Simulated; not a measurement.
# Ni2Ta2N2, ωPBEh: a self-consistent calculation at fixed positions

Program: an electronic-structure code (development build), plane waves with its own PAW datasets. The cell is a known structure type with other elements put in, at an estimated volume. It was generated, and needn't be a real material.

## Input

Lengths are in Å, energies in eV and positions fractional. Keys for the starting density, mixing and convergence are left out.

```yaml
crystal:
  lattice:
    - [2.941865, 0.0, 0.0]
    - [0.0, 2.941865, 0.0]
    - [0.0, 0.0, 7.447759]
  atoms:
    - { symbol: Ni, position: [0.0, 0.5, 0.9] }
    - { symbol: Ni, position: [0.5, 0.0, 0.1] }
    - { symbol: Ta, position: [0.0, 0.5, 0.335] }
    - { symbol: Ta, position: [0.5, 0.0, 0.665] }
    - { symbol: "N", position: [0.0, 0.5, 0.617] }
    - { symbol: "N", position: [0.5, 0.0, 0.383] }
kpoints:
  mp_grid: { grid: [4, 4, 2], shift: [0, 0, 0] }
magnetization:
  spin_polarized: false
scf:
  occupations: { method: fermi_dirac }
hamiltonian:
  pseudopotentials: { kind: paw }
  xc: wpbeh
basis:
  ecutwfc: 420
```

## Result

The hybrid ran on the mesh above. Its free energy and density were then corrected to a 6×6×3 mesh, by adding the change that a PBE run showed between the two meshes.

- Free energy: -32294.1730 eV per cell, -5382.3622 eV per atom (its zero depends on the PAW datasets)
- Valence electrons: 72
- k-points at the start of the run: 12
- Spin: not polarised

Electrons near each atom are the smooth valence density's integral over a sphere (radii in Å: Ni 1.38, Ta 1.40, N 1.02). The spheres may overlap, only waves up to 11 Å⁻¹ are summed, and the values aren't ionic charges.

| Atom | Electrons |
|---|---|
| Ni 1 | 17.93 |
| Ni 2 | 17.93 |
| Ta 3 | 11.80 |
| Ta 4 | 11.80 |
| N 5 | 5.30 |
| N 6 | 5.30 |

Long-wave Fourier components of the smooth valence density, as its integral over the cell times exp(-iG·r), in electrons:

| h k l | d, Å | Re | Im |
|---|---|---|---|
| 0 0 1 | 7.448 | 9.24 | 0.00 |
| 0 0 2 | 3.724 | 2.27 | 0.00 |
| 0 1 1 | 2.736 | 0.00 | -9.59 |
| 0 1 -1 | 2.736 | 0.00 | 9.59 |
| 1 0 1 | 2.736 | 0.00 | 9.59 |
| 1 0 -1 | 2.736 | 0.00 | -9.59 |
| 0 0 3 | 2.483 | 5.80 | 0.00 |
| 0 1 2 | 2.308 | 0.00 | -25.0 |
| 0 1 -2 | 2.308 | 0.00 | 25.0 |
| 1 0 2 | 2.308 | 0.00 | 25.0 |
| 1 0 -2 | 2.308 | 0.00 | -25.0 |
| 1 1 0 | 2.080 | -33.5 | 0.00 |
| 1 -1 0 | 2.080 | -33.5 | 0.00 |
| 1 1 1 | 2.003 | -10.3 | 0.00 |

This state isn't known to be the ground state.
